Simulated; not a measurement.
# Ni2Se4, PBE +U: a self-consistent calculation at fixed positions

Program: an electronic-structure code (development build), plane waves with its own PAW datasets. The cell is a known structure type with other elements put in, at an estimated volume. It was generated, and needn't be a real material.

## Input

Lengths are in Å, energies in eV and positions fractional. Keys for the starting density, mixing and convergence are left out.

```yaml
crystal:
  lattice:
    - [1.74627676, 3.02464576, 0.0]
    - [-1.74627777, 3.02464576, 5.93023165]
    - [3.49255454, 0.0, 5.93023165]
  atoms:
    - { symbol: Ni, position: [0.0, 0.0, 0.0], spin: 2.0 }
    - { symbol: Ni, position: [0.5, 0.5, 0.5], spin: 2.0 }
    - { symbol: Se, position: [0.3724, 0.2943, 0.9609], spin: 0.0 }
    - { symbol: Se, position: [0.8724, 0.7943, 0.4609], spin: 0.0 }
    - { symbol: Se, position: [0.1276, 0.2057, 0.5391], spin: 0.0 }
    - { symbol: Se, position: [0.6276, 0.7057, 0.0391], spin: 0.0 }
kpoints:
  mp_grid: { grid: [5, 4, 4], shift: [0.0, 0.5, 0.5] }
magnetization:
  spin_polarized: true
scf:
  occupations: { method: fermi_dirac }
hamiltonian:
  pseudopotentials: { kind: paw }
  xc: pbe
  hubbard:
    projectors: all-electron-ortho-atomic
    sites: [{ species: Ni, l: d, u_eff: 5.96 }]
    double_counting: amf
basis:
  ecutwfc: 420
```

## Result

- Free energy: -33558.3271 eV per cell, -5593.0545 eV per atom (its zero depends on the PAW datasets)
- Energy extrapolated to zero smearing: -33558.2637 eV per cell
- Valence electrons: 100
- k-points at the start of the run: 40 (the crystal's symmetry wasn't imposed)
- Spin: collinear
- Total spin moment of the cell: about 0.2 μB

Electrons near each atom are the smooth valence density's integral over a sphere (radii in Å: Ni 1.38, Se 1.40). The spheres may overlap, only waves up to 11 Å⁻¹ are summed, and the values aren't ionic charges. The spin moments are the program's own, from other spheres that don't overlap.

| Atom | Electrons | Spin moment, μB |
|---|---|---|
| Ni 1 | 17.40 | 0.03 |
| Ni 2 | 17.40 | 0.03 |
| Se 3 | 14.82 | 0.01 |
| Se 4 | 14.82 | 0.01 |
| Se 5 | 14.82 | 0.01 |
| Se 6 | 14.82 | 0.01 |

Long-wave Fourier components of the smooth valence density, as the integral over the cell of the density times exp(-iG·r), in electrons:

| h k l | d, Å | Re | Im |
|---|---|---|---|
| 0 1 1 | 5.930 | 31.1 | 0.00 |
| 1 1 0 | 3.025 | 5.25 | 0.00 |
| 0 1 -1 | 3.025 | 5.22 | 0.00 |
| 1 0 1 | 3.025 | 5.26 | 0.00 |
| 0 2 2 | 2.965 | -16.1 | 0.00 |
| 1 2 1 | 2.694 | 60.9 | 0.00 |
| 1 0 -1 | 2.694 | -8.75 | 0.00 |
| 0 0 2 | 2.694 | 60.9 | 0.00 |
| 0 2 0 | 2.694 | -8.73 | 0.00 |
| 1 1 2 | 2.694 | -8.77 | 0.00 |
| 1 -1 0 | 2.694 | 60.9 | 0.00 |
| 1 3 2 | 2.117 | 36.2 | 0.00 |
| 1 -1 -2 | 2.117 | 39.9 | 0.00 |
| 0 1 3 | 2.117 | 36.2 | 0.00 |

This state isn't known to be the ground state.
